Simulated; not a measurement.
# Cu, revPBE0: a self-consistent calculation at fixed positions

Program: an electronic-structure code (development build), plane waves with its own PAW datasets. The system is an isolated atom, molecule or cluster in a periodic box.

## Input

Lengths are in Å, energies in eV and positions fractional. Keys for the starting density, mixing and convergence are left out.

```yaml
crystal:
  lattice:
    - [10.044559, 0.0, 0.0]
    - [0.0, 10.044559, 0.0]
    - [0.0, 0.0, 10.044559]
  atoms:
    - { symbol: Cu, position: [0.5, 0.5, 0.5], spin: 1.0 }
kpoints:
  mp_grid: { grid: [1, 1, 1], shift: [0, 0, 0] }
magnetization:
  spin_polarized: true
scf:
  occupations: { method: fermi_dirac }
hamiltonian:
  pseudopotentials: { kind: paw }
  xc: revpbe0
basis:
  ecutwfc: 420
```

## Result

- Free energy: -6624.2717 eV per cell, -6624.2717 eV per atom (its zero depends on the PAW datasets)
- Energy extrapolated to zero smearing: -6624.2717 eV per cell
- Valence electrons: 19
- k-points at the start of the run: 1
- Spin: collinear
- Total spin moment of the cell: about 1.0 μB

Electrons near each atom are the smooth valence density's integral over a sphere (radii in Å: Cu 1.40). The spheres may overlap, only waves up to 11 Å⁻¹ are summed, and the values aren't ionic charges. The spin moments are the program's own, from other spheres that don't overlap.

| Atom | Electrons | Spin moment, μB |
|---|---|---|
| Cu 1 | 17.95 | 1.00 |

Long-wave Fourier components of the smooth valence density, as its integral over the cell times exp(-iG·r), in electrons:

| h k l | d, Å | Re | Im |
|---|---|---|---|
| 0 0 1 | 10.045 | -18.5 | 0.00 |
| 0 1 0 | 10.045 | -18.5 | 0.00 |
| 1 0 0 | 10.045 | -18.5 | 0.00 |
| 0 1 1 | 7.103 | 18.0 | 0.00 |
| 0 1 -1 | 7.103 | 18.0 | 0.00 |
| 1 0 1 | 7.103 | 18.0 | 0.00 |
| 1 0 -1 | 7.103 | 18.0 | 0.00 |
| 1 1 0 | 7.103 | 18.0 | 0.00 |
| 1 -1 0 | 7.103 | 18.0 | 0.00 |
| 1 1 1 | 5.799 | -17.5 | 0.00 |
| 1 1 -1 | 5.799 | -17.5 | 0.00 |
| 1 -1 1 | 5.799 | -17.5 | 0.00 |
| 1 -1 -1 | 5.799 | -17.5 | 0.00 |
| 0 0 2 | 5.022 | 17.1 | 0.00 |

This state isn't known to be the ground state.
